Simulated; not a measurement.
# Re8W4, a composed functional: a self-consistent calculation at fixed positions

Program: an electronic-structure code (development build), plane waves with its own PAW datasets. The cell is a slab in vacuum. It was generated, and needn't be a real material.

## Input

Lengths are in Å, energies in eV and positions fractional. Keys for the starting density, mixing and convergence are left out.

```yaml
crystal:
  lattice:
    - [5.22133, 0.0, 0.0]
    - [-2.83187, 4.328963, 0.0]
    - [0.0, 0.0, 23.4360778]
  atoms:
    - { symbol: Re, position: [0.050099, 0.992017, 0.54970228] }
    - { symbol: Re, position: [0.058528, 0.010608, 0.38544666] }
    - { symbol: W, position: [0.401097, 0.641307, 0.57570322] }
    - { symbol: W, position: [0.667323, 0.328068, 0.40648848] }
    - { symbol: W, position: [0.307169, 0.640016, 0.36268868] }
    - { symbol: W, position: [0.673325, 0.292412, 0.52717142] }
    - { symbol: Re, position: [0.897081, 0.626504, 0.63573448] }
    - { symbol: Re, position: [0.212747, 0.804209, 0.46837161] }
    - { symbol: Re, position: [0.37313, 0.109533, 0.63731133] }
    - { symbol: Re, position: [0.203365, 0.314562, 0.46883385] }
    - { symbol: Re, position: [0.890199, 0.169407, 0.63525119] }
    - { symbol: Re, position: [0.688732, 0.812803, 0.46786873] }
kpoints:
  mp_grid: { grid: [4, 4, 1], shift: [0.5, 0.0, 0.0] }
magnetization:
  spin_polarized: false
scf:
  occupations: { method: gaussian, width: 0.0331 }
  lower_state_search: "off"
hamiltonian:
  pseudopotentials: { kind: paw }
  xc:
    exchange: { pbe: { weight: 1.0, kappa: 0.908, mu: 0.1318 } }
    correlation: pbe
efield:
  axis: 3
  dipole_correction: true
  amplitude: 0.085
basis:
  ecutwfc: 420
```

## Result

- Free energy: -126901.6094 eV per cell, -10575.1341 eV per atom (its zero depends on the PAW datasets)
- Energy extrapolated to zero smearing: -126901.6067 eV per cell
- Valence electrons: 176
- k-points at the start of the run: 8
- Spin: not polarised

Electrons near each atom are the smooth valence density's integral over a sphere (radii in Å: Re 1.40, W 1.40). The spheres may overlap, only waves up to 11 Å⁻¹ are summed, and the values aren't ionic charges.

| Atom | Electrons |
|---|---|
| Re 1 | 14.47 |
| Re 2 | 13.94 |
| W 3 | 12.34 |
| W 4 | 12.31 |
| W 5 | 12.12 |
| W 6 | 12.45 |
| Re 7 | 14.11 |
| Re 8 | 14.34 |
| Re 9 | 14.03 |
| Re 10 | 14.63 |
| Re 11 | 13.99 |
| Re 12 | 14.40 |

Long-wave Fourier components of the smooth valence density, as its integral over the cell times exp(-iG·r), in electrons:

| h k l | d, Å | Re | Im |
|---|---|---|---|
| 0 0 1 | 23.436 | -145 | 10.1 |
| 0 0 2 | 11.718 | 70.6 | -9.91 |
| 0 0 3 | 7.812 | 0.16 | -1.47 |
| 0 0 4 | 5.859 | -32.1 | 15.3 |
| 0 0 5 | 4.687 | 21.3 | -21.0 |
| 1 -1 0 | 4.571 | 6.67 | -6.39 |
| 1 -1 1 | 4.487 | 0.13 | 1.32 |
| 1 -1 -1 | 4.487 | -15.2 | 6.88 |
| 1 0 0 | 4.369 | 10.7 | -10.3 |
| 0 1 0 | 4.329 | 11.7 | -1.65 |
| 1 0 1 | 4.295 | -16.3 | 12.6 |
| 1 0 -1 | 4.295 | 1.48 | 4.37 |
| 1 -1 2 | 4.259 | 0.75 | 4.77 |
| 1 -1 -2 | 4.259 | 17.0 | -2.43 |

This state isn't known to be the ground state.
